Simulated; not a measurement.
# S4In2Ni, r2SCAN +U: a self-consistent calculation at fixed positions

Program: an electronic-structure code (development build), plane waves with its own PAW datasets. The cell is a known structure type with other elements put in, at an estimated volume. It was generated, and needn't be a real material.

## Input

Lengths are in Å, energies in eV and positions fractional. Keys for the starting density, mixing and convergence are left out.

```yaml
crystal:
  lattice:
    - [0.0, 5.36532583, 0.0]
    - [5.36532583, 0.0, 0.0]
    - [2.68266341, 2.68266341, -5.36438669]
  atoms:
    - { symbol: S, position: [0.35, 0.39, 0.74] }
    - { symbol: S, position: [0.61, 0.09, 0.26] }
    - { symbol: S, position: [0.91, 0.87, 0.74] }
    - { symbol: S, position: [0.13, 0.65, 0.26] }
    - { symbol: In, position: [0.75, 0.25, 0.5] }
    - { symbol: Ni, position: [0.0, 0.0, 0.0] }
    - { symbol: In, position: [0.5, 0.5, 0.0] }
kpoints:
  mp_grid: { grid: [4, 4, 4], shift: [0.0, 0.0, 0.5] }
magnetization:
  spin_polarized: true
scf:
  occupations: { method: fermi_dirac }
hamiltonian:
  pseudopotentials: { kind: paw }
  xc: r2scan
  hubbard:
    projectors: all-electron-ortho-atomic
    sites: [{ species: Ni, l: d, u_eff: 3.9 }]
basis:
  ecutwfc: 500
```

## Result

- Free energy: -20695.4016 eV per cell, -2956.4859 eV per atom (its zero depends on the PAW datasets)
- Energy extrapolated to zero smearing: -20695.4015 eV per cell
- Valence electrons: 68
- k-points at the start of the run: 32 (the crystal's symmetry wasn't imposed)
- Spin: collinear
- Total spin moment of the cell: about 2.0 μB

Electrons near each atom are the smooth valence density's integral over a sphere (radii in Å: S 1.32, In 1.40, Ni 1.38). The spheres may overlap, only waves up to 11 Å⁻¹ are summed, and the values aren't ionic charges. The spin moments are the program's own, from other spheres that don't overlap.

| Atom | Electrons | Spin moment, μB |
|---|---|---|
| S 1 | 5.45 | 0.05 |
| S 2 | 5.46 | 0.03 |
| S 3 | 5.45 | 0.04 |
| S 4 | 5.45 | 0.04 |
| In 5 | 11.66 | 0.00 |
| Ni 6 | 17.45 | 1.65 |
| In 7 | 11.63 | 0.01 |

Eigenvalues of the Hubbard occupation matrices (spin up; spin down):

- Ni 6 3d: 0.99 0.99 0.99 0.99 1.00; 0.16 0.17 0.99 0.99 0.99

Long-wave Fourier components of the smooth valence density, as the integral over the cell of the density times exp(-iG·r), in electrons:

| h k l | d, Å | Re | Im |
|---|---|---|---|
| 0 0 1 | 5.364 | 14.9 | 0.01 |
| 0 1 1 | 4.799 | 6.42 | 8.45 |
| 1 0 1 | 4.799 | 6.43 | -8.42 |
| 0 1 0 | 4.799 | 6.44 | -8.40 |
| 1 0 0 | 4.799 | 6.43 | 8.39 |
| 1 -1 0 | 3.794 | 14.5 | -0.05 |
| 1 1 1 | 3.794 | 14.5 | 0.00 |
| 1 1 2 | 3.098 | 29.2 | -11.1 |
| 1 -1 1 | 3.098 | 29.1 | 11.1 |
| 1 -1 -1 | 3.098 | 29.1 | -11.1 |
| 1 1 0 | 3.098 | 29.1 | 11.1 |
| 0 1 2 | 2.976 | 5.43 | -8.13 |
| 1 0 2 | 2.976 | 5.46 | 8.17 |
| 0 1 -1 | 2.976 | 5.46 | 8.18 |

This state isn't known to be the ground state.
